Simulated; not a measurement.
# Rh4As4Se4, BLYP: a self-consistent calculation at fixed positions

Program: an electronic-structure code (development build), plane waves with its own PAW datasets. The cell is a known structure type with other elements put in, then strained and with its atoms displaced. It was generated, and needn't be a real material.

## Input

Lengths are in Å, energies in eV and positions fractional. Keys for the starting density, mixing and convergence are left out.

```yaml
crystal:
  lattice:
    - [6.167588, -0.008389, -0.016072]
    - [-0.008389, 6.180625, 0.004093]
    - [-0.016072, 0.004093, 6.176778]
  atoms:
    - { symbol: Rh, position: [0.974689, 0.976161, 0.00188] }
    - { symbol: Rh, position: [0.506603, 0.003087, 0.497806] }
    - { symbol: Rh, position: [0.475504, 0.516387, 0.997451] }
    - { symbol: Rh, position: [0.018094, 0.530488, 0.511067] }
    - { symbol: As, position: [0.586727, 0.650783, 0.623596] }
    - { symbol: As, position: [0.921484, 0.366507, 0.127955] }
    - { symbol: As, position: [0.083422, 0.894318, 0.38209] }
    - { symbol: As, position: [0.386174, 0.085786, 0.901731] }
    - { symbol: Se, position: [0.428665, 0.380498, 0.393374] }
    - { symbol: Se, position: [0.070296, 0.613656, 0.920701] }
    - { symbol: Se, position: [0.88849, 0.072079, 0.613898] }
    - { symbol: Se, position: [0.637796, 0.892905, 0.114462] }
kpoints:
  mp_grid: { grid: [3, 3, 3], shift: [0.0, 0.5, 0.5] }
magnetization:
  spin_polarized: false
scf:
  occupations: { method: fermi_dirac }
  lower_state_search: "off"
hamiltonian:
  pseudopotentials: { kind: paw }
  xc: blyp
basis:
  ecutwfc: 420
```

## Result

- Free energy: -67058.0057 eV per cell, -5588.1671 eV per atom (its zero depends on the PAW datasets)
- Energy extrapolated to zero smearing: -67057.9693 eV per cell
- Valence electrons: 192
- k-points at the start of the run: 14
- Spin: not polarised

Electrons near each atom are the smooth valence density's integral over a sphere (radii in Å: Rh 1.40, As 1.40, Se 1.40). The spheres may overlap, only waves up to 11 Å⁻¹ are summed, and the values aren't ionic charges.

| Atom | Electrons |
|---|---|
| Rh 1 | 16.60 |
| Rh 2 | 16.37 |
| Rh 3 | 16.12 |
| Rh 4 | 16.11 |
| As 5 | 14.14 |
| As 6 | 14.17 |
| As 7 | 14.37 |
| As 8 | 14.01 |
| Se 9 | 15.12 |
| Se 10 | 15.35 |
| Se 11 | 15.31 |
| Se 12 | 15.35 |

Long-wave Fourier components of the smooth valence density, as the integral over the cell of the density times exp(-iG·r), in electrons:

| h k l | d, Å | Re | Im |
|---|---|---|---|
| 0 1 0 | 6.181 | 8.13 | 10.9 |
| 0 0 1 | 6.177 | 2.08 | -2.72 |
| 1 0 0 | 6.168 | 3.37 | 4.60 |
| 1 0 -1 | 4.376 | 4.76 | 0.77 |
| 0 1 1 | 4.372 | -7.28 | 3.29 |
| 1 -1 0 | 4.372 | 4.84 | 6.38 |
| 0 1 -1 | 4.366 | 3.55 | 0.91 |
| 1 1 0 | 4.360 | -2.49 | 15.1 |
| 1 0 1 | 4.353 | 5.90 | -2.36 |
| 1 -1 -1 | 3.576 | 5.90 | 3.03 |
| 1 1 -1 | 3.567 | -0.43 | -0.56 |
| 1 -1 1 | 3.561 | 3.62 | 3.16 |
| 1 1 1 | 3.557 | 5.94 | -3.46 |
| 0 2 0 | 3.090 | 57.0 | 0.01 |

This state isn't known to be the ground state.
